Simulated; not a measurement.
# TlSc3B, a composed functional: a self-consistent calculation at fixed positions

Program: an electronic-structure code (development build), plane waves with its own PAW datasets. The cell is strained, with displaced atoms. It was generated, and needn't be a real material.

## Input

Lengths are in Å, energies in eV and positions fractional. Keys for the starting density, mixing and convergence are left out.

```yaml
crystal:
  lattice:
    - [4.513297, 3.1e-05, 0.044025]
    - [3.1e-05, 4.384726, 0.065831]
    - [0.044025, 0.065831, 4.361803]
  atoms:
    - { symbol: Tl, position: [0.007284, 0.002856, 0.0092] }
    - { symbol: Sc, position: [0.994773, 0.493609, 0.494878] }
    - { symbol: Sc, position: [0.502907, 0.998235, 0.513705] }
    - { symbol: Sc, position: [0.494777, 0.491634, 0.004013] }
    - { symbol: B, position: [0.507551, 0.491052, 0.501894] }
kpoints:
  mp_grid: { grid: [4, 4, 4], shift: [0.0, 0.5, 0.0] }
magnetization:
  spin_polarized: false
scf:
  occupations: { method: cold, width: 0.0327 }
  lower_state_search: "off"
hamiltonian:
  pseudopotentials: { kind: paw }
  xc: { exchange: { rpw86: 0.73, b88: 0.27 }, correlation: pbe }
basis:
  ecutwfc: 420
```

## Result

- Free energy: -18129.8146 eV per cell, -3625.9629 eV per atom (its zero depends on the PAW datasets)
- Energy extrapolated to zero smearing: -18129.8152 eV per cell
- Valence electrons: 49
- k-points at the start of the run: 32
- Spin: not polarised

Electrons near each atom are the smooth valence density's integral over a sphere (radii in Å: Tl 1.40, Sc 1.40, B 1.15). The spheres may overlap, only waves up to 11 Å⁻¹ are summed, and the values aren't ionic charges.

| Atom | Electrons |
|---|---|
| Tl 1 | 11.55 |
| Sc 2 | 9.81 |
| Sc 3 | 9.88 |
| Sc 4 | 9.88 |
| B 5 | 3.23 |

Long-wave Fourier components of the smooth valence density, as its integral over the cell times exp(-iG·r), in electrons:

| h k l | d, Å | Re | Im |
|---|---|---|---|
| 1 0 0 | 4.513 | -1.04 | -0.16 |
| 0 1 0 | 4.383 | -1.02 | -0.99 |
| 0 0 1 | 4.360 | -1.03 | -0.29 |
| 1 0 1 | 3.167 | 2.41 | -2.03 |
| 1 -1 0 | 3.145 | 2.40 | -0.29 |
| 1 1 0 | 3.143 | 2.40 | -0.32 |
| 0 1 1 | 3.139 | 2.38 | 0.32 |
| 1 0 -1 | 3.105 | 2.37 | 0.07 |
| 0 1 -1 | 3.046 | 2.30 | -0.66 |
| 1 1 1 | 2.594 | 21.1 | -0.29 |
| 1 -1 -1 | 2.560 | 20.9 | 0.41 |
| 1 -1 1 | 2.541 | 20.7 | -1.07 |
| 1 1 -1 | 2.508 | 20.4 | 1.18 |
| 2 0 0 | 2.256 | 19.7 | -0.09 |

This state isn't known to be the ground state.
